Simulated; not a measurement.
# OsO3Ca, PBE +U: a self-consistent calculation at fixed positions

Program: an electronic-structure code (development build), plane waves with its own PAW datasets. The cell is a known structure type with other elements put in, at an estimated volume. It was generated, and needn't be a real material.

## Input

Lengths are in Å, energies in eV and positions fractional. Keys for the starting density, mixing and convergence are left out.

```yaml
crystal:
  lattice:
    - [4.07947912, 0.0, 0.0]
    - [0.0, 4.07947912, 0.0]
    - [0.0, 0.0, 4.07947912]
  atoms:
    - { symbol: Os, position: [0.0, 0.0, 0.0], spin: 4.0 }
    - { symbol: O, position: [0.5, 0.0, 0.0] }
    - { symbol: O, position: [0.0, 0.5, 0.0] }
    - { symbol: O, position: [0.0, 0.0, 0.5] }
    - { symbol: Ca, position: [0.5, 0.5, 0.5] }
kpoints:
  mp_grid: { grid: [5, 5, 5], shift: [0.0, 0.0, 0.0] }
magnetization:
  spin_polarized: true
scf:
  occupations: { method: fermi_dirac, width: 0.0603 }
hamiltonian:
  pseudopotentials: { kind: paw }
  xc: pbe
  hubbard:
    projectors: all-electron-ortho-atomic
    sites: [{ species: Os, l: d, u_eff: 3.62 }]
basis:
  ecutwfc: 420
```

## Result

- Free energy: -14900.7100 eV per cell, -2980.1420 eV per atom (its zero depends on the PAW datasets)
- Energy extrapolated to zero smearing: -14900.7040 eV per cell
- Valence electrons: 44
- k-points at the start of the run: 10
- Spin: collinear
- Total spin moment of the cell: about 2.0 μB

Electrons near each atom are the smooth valence density's integral over a sphere (radii in Å: Os 1.40, O 0.95, Ca 1.40). The spheres may overlap, only waves up to 11 Å⁻¹ are summed, and the values aren't ionic charges. The spin moments are the program's own, from other spheres that don't overlap.

| Atom | Electrons | Spin moment, μB |
|---|---|---|
| Os 1 | 15.04 | 0.95 |
| O 2 | 5.68 | 0.19 |
| O 3 | 5.68 | 0.19 |
| O 4 | 5.68 | 0.19 |
| Ca 5 | 8.23 | 0.00 |

Eigenvalues of the Hubbard occupation matrices (spin up; spin down):

- Os 1 5d: 0.36 0.36 0.99 0.99 0.99; 0.34 0.34 0.58 0.58 0.58

Long-wave Fourier components of the smooth valence density, as the integral over the cell of the density times exp(-iG·r), in electrons:

| h k l | d, Å | Re | Im |
|---|---|---|---|
| 0 0 1 | 4.080 | 9.67 | 0.00 |
| 0 1 0 | 4.080 | 9.67 | 0.00 |
| 1 0 0 | 4.080 | 9.67 | 0.00 |
| 0 1 1 | 2.885 | 9.55 | 0.00 |
| 0 1 -1 | 2.885 | 9.55 | 0.00 |
| 1 0 1 | 2.885 | 9.55 | 0.00 |
| 1 0 -1 | 2.885 | 9.55 | 0.00 |
| 1 1 0 | 2.885 | 9.55 | 0.00 |
| 1 -1 0 | 2.885 | 9.55 | 0.00 |
| 1 1 1 | 2.355 | -8.70 | 0.00 |
| 1 1 -1 | 2.355 | -8.70 | 0.00 |
| 1 -1 1 | 2.355 | -8.70 | 0.00 |
| 1 -1 -1 | 2.355 | -8.70 | 0.00 |
| 0 0 2 | 2.040 | 18.2 | 0.00 |

This state isn't known to be the ground state.
